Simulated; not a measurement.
# Ta2O7SrLi2, r2SCAN: a self-consistent calculation at fixed positions

Program: an electronic-structure code (development build), plane waves with its own PAW datasets. The cell is strained, with displaced atoms. It was generated, and needn't be a real material.

## Input

Lengths are in Å, energies in eV and positions fractional. Keys for the starting density, mixing and convergence are left out.

```yaml
crystal:
  lattice:
    - [0.001985, 3.869878, 0.010753]
    - [3.874023, 0.001985, 0.004398]
    - [1.927873, 1.911158, -8.906753]
  atoms:
    - { symbol: Ta, position: [0.405032, 0.372679, 0.223956] }
    - { symbol: Ta, position: [0.607279, 0.617405, 0.769288] }
    - { symbol: O, position: [0.28317, 0.27825, 0.437779] }
    - { symbol: O, position: [0.726671, 0.703194, 0.559247] }
    - { symbol: O, position: [0.614264, 0.095415, 0.788874] }
    - { symbol: O, position: [0.098966, 0.606843, 0.804451] }
    - { symbol: O, position: [0.391349, 0.905975, 0.204426] }
    - { symbol: O, position: [0.895072, 0.382115, 0.21564] }
    - { symbol: Sr, position: [0.996, 0.991166, 0.005728] }
    - { symbol: O, position: [0.482907, 0.515024, 0.994994] }
    - { symbol: Li, position: [0.755089, 0.277846, 0.495515] }
    - { symbol: Li, position: [0.233564, 0.76708, 0.491696] }
kpoints:
  mp_grid: { grid: [5, 5, 2], shift: [0.5, 0.5, 0.0] }
magnetization:
  spin_polarized: false
scf:
  occupations: { method: fermi_dirac, width: 0.0141 }
  lower_state_search: "off"
hamiltonian:
  pseudopotentials: { kind: paw }
  xc: r2scan
basis:
  ecutwfc: 500
```

## Result

- Free energy: -27851.8123 eV per cell, -2320.9844 eV per atom (its zero depends on the PAW datasets)
- Energy extrapolated to zero smearing: -27851.8123 eV per cell
- Valence electrons: 84
- k-points at the start of the run: 26
- Spin: not polarised

Electrons near each atom are the smooth valence density's integral over a sphere (radii in Å: Ta 1.40, O 0.95, Sr 1.40, Li 1.40). The spheres may overlap, only waves up to 11 Å⁻¹ are summed, and the values aren't ionic charges.

| Atom | Electrons |
|---|---|
| Ta 1 | 12.29 |
| Ta 2 | 12.23 |
| O 3 | 5.80 |
| O 4 | 5.82 |
| O 5 | 5.89 |
| O 6 | 5.88 |
| O 7 | 5.91 |
| O 8 | 5.90 |
| Sr 9 | 8.11 |
| O 10 | 5.86 |
| Li 11 | 3.58 |
| Li 12 | 3.49 |

Long-wave Fourier components of the smooth valence density, as the integral over the cell of the density times exp(-iG·r), in electrons:

| h k l | d, Å | Re | Im |
|---|---|---|---|
| 0 0 1 | 8.914 | 7.94 | -0.51 |
| 0 0 2 | 4.457 | -11.1 | 0.42 |
| 0 1 0 | 3.788 | -12.5 | -0.01 |
| 1 0 0 | 3.786 | -13.2 | 0.45 |
| 0 1 1 | 3.784 | -13.9 | 0.05 |
| 1 0 1 | 3.777 | -13.1 | -0.94 |
| 1 0 -1 | 3.251 | 12.4 | -1.12 |
| 0 1 -1 | 3.249 | 15.0 | 1.89 |
| 0 1 2 | 3.242 | 10.4 | 0.56 |
| 1 0 2 | 3.235 | 14.1 | -0.59 |
| 0 0 3 | 2.971 | -16.7 | -0.12 |
| 1 1 1 | 2.739 | 7.95 | 1.18 |
| 1 -1 0 | 2.736 | 7.76 | -1.24 |
| 1 0 -2 | 2.630 | 3.36 | -1.99 |

This state isn't known to be the ground state.
